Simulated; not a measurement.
# Pd4Sb4Se4, PBE: a self-consistent calculation at fixed positions

Program: an electronic-structure code (development build), plane waves with its own PAW datasets. The cell is a slab in vacuum. It was generated, and needn't be a real material.

## Input

Lengths are in Å, energies in eV and positions fractional. Keys for the starting density, mixing and convergence are left out.

```yaml
crystal:
  lattice:
    - [6.051485, 0.0, 0.0]
    - [-0.262161, 6.116533, 0.0]
    - [0.0, 0.0, 23.3141123]
  atoms:
    - { symbol: Pd, position: [0.186757, 0.33503, 0.55734249] }
    - { symbol: Pd, position: [0.701228, 0.244662, 0.42528365] }
    - { symbol: Pd, position: [0.690042, 0.835657, 0.56509691] }
    - { symbol: Pd, position: [0.268129, 0.746448, 0.42908362] }
    - { symbol: Sb, position: [0.104595, 0.128743, 0.39705785] }
    - { symbol: Sb, position: [0.546293, 0.474636, 0.60294215] }
    - { symbol: Sb, position: [0.841131, 0.610819, 0.4584247] }
    - { symbol: Sb, position: [0.36175, 0.901036, 0.52656385] }
    - { symbol: Se, position: [0.039134, 0.708735, 0.59936124] }
    - { symbol: Se, position: [0.593764, 0.860256, 0.39804796] }
    - { symbol: Se, position: [0.794373, 0.175227, 0.54325056] }
    - { symbol: Se, position: [0.325352, 0.442249, 0.4589414] }
kpoints:
  mp_grid: { grid: [3, 3, 1], shift: [0.5, 0.5, 0.0] }
magnetization:
  spin_polarized: false
scf:
  occupations: { method: fermi_dirac }
hamiltonian:
  pseudopotentials: { kind: paw }
  xc: pbe
basis:
  ecutwfc: 420
```

## Result

- Free energy: -75703.0907 eV per cell, -6308.5909 eV per atom (its zero depends on the PAW datasets)
- Energy extrapolated to zero smearing: -75702.9825 eV per cell
- Valence electrons: 196
- k-points at the start of the run: 5
- Spin: not polarised

Electrons near each atom are the smooth valence density's integral over a sphere (radii in Å: Pd 1.40, Sb 1.40, Se 1.40). The spheres may overlap, only waves up to 11 Å⁻¹ are summed, and the values aren't ionic charges.

| Atom | Electrons |
|---|---|
| Pd 1 | 17.33 |
| Pd 2 | 17.37 |
| Pd 3 | 17.99 |
| Pd 4 | 18.17 |
| Sb 5 | 13.03 |
| Sb 6 | 13.10 |
| Sb 7 | 13.13 |
| Sb 8 | 13.33 |
| Se 9 | 15.00 |
| Se 10 | 15.35 |
| Se 11 | 15.26 |
| Se 12 | 15.67 |

Long-wave Fourier components of the smooth valence density, as its integral over the cell times exp(-iG·r), in electrons:

| h k l | d, Å | Re | Im |
|---|---|---|---|
| 0 0 1 | 23.314 | -174 | -3.74 |
| 0 0 2 | 11.657 | 116 | 5.61 |
| 0 0 3 | 7.771 | -43.1 | -4.62 |
| 0 1 0 | 6.117 | -4.41 | 11.3 |
| 1 0 0 | 6.046 | -10.3 | 1.86 |
| 0 1 1 | 5.916 | 0.69 | -19.6 |
| 0 1 -1 | 5.916 | 8.33 | 1.84 |
| 1 0 1 | 5.852 | 6.13 | 3.12 |
| 1 0 -1 | 5.852 | 12.6 | -5.29 |
| 0 0 4 | 5.829 | -21.7 | 0.97 |
| 0 1 2 | 5.416 | 0.39 | 16.3 |
| 0 1 -2 | 5.416 | -9.72 | -11.0 |
| 1 0 2 | 5.367 | -1.00 | -8.38 |
| 1 0 -2 | 5.367 | -12.6 | 6.41 |

This state isn't known to be the ground state.
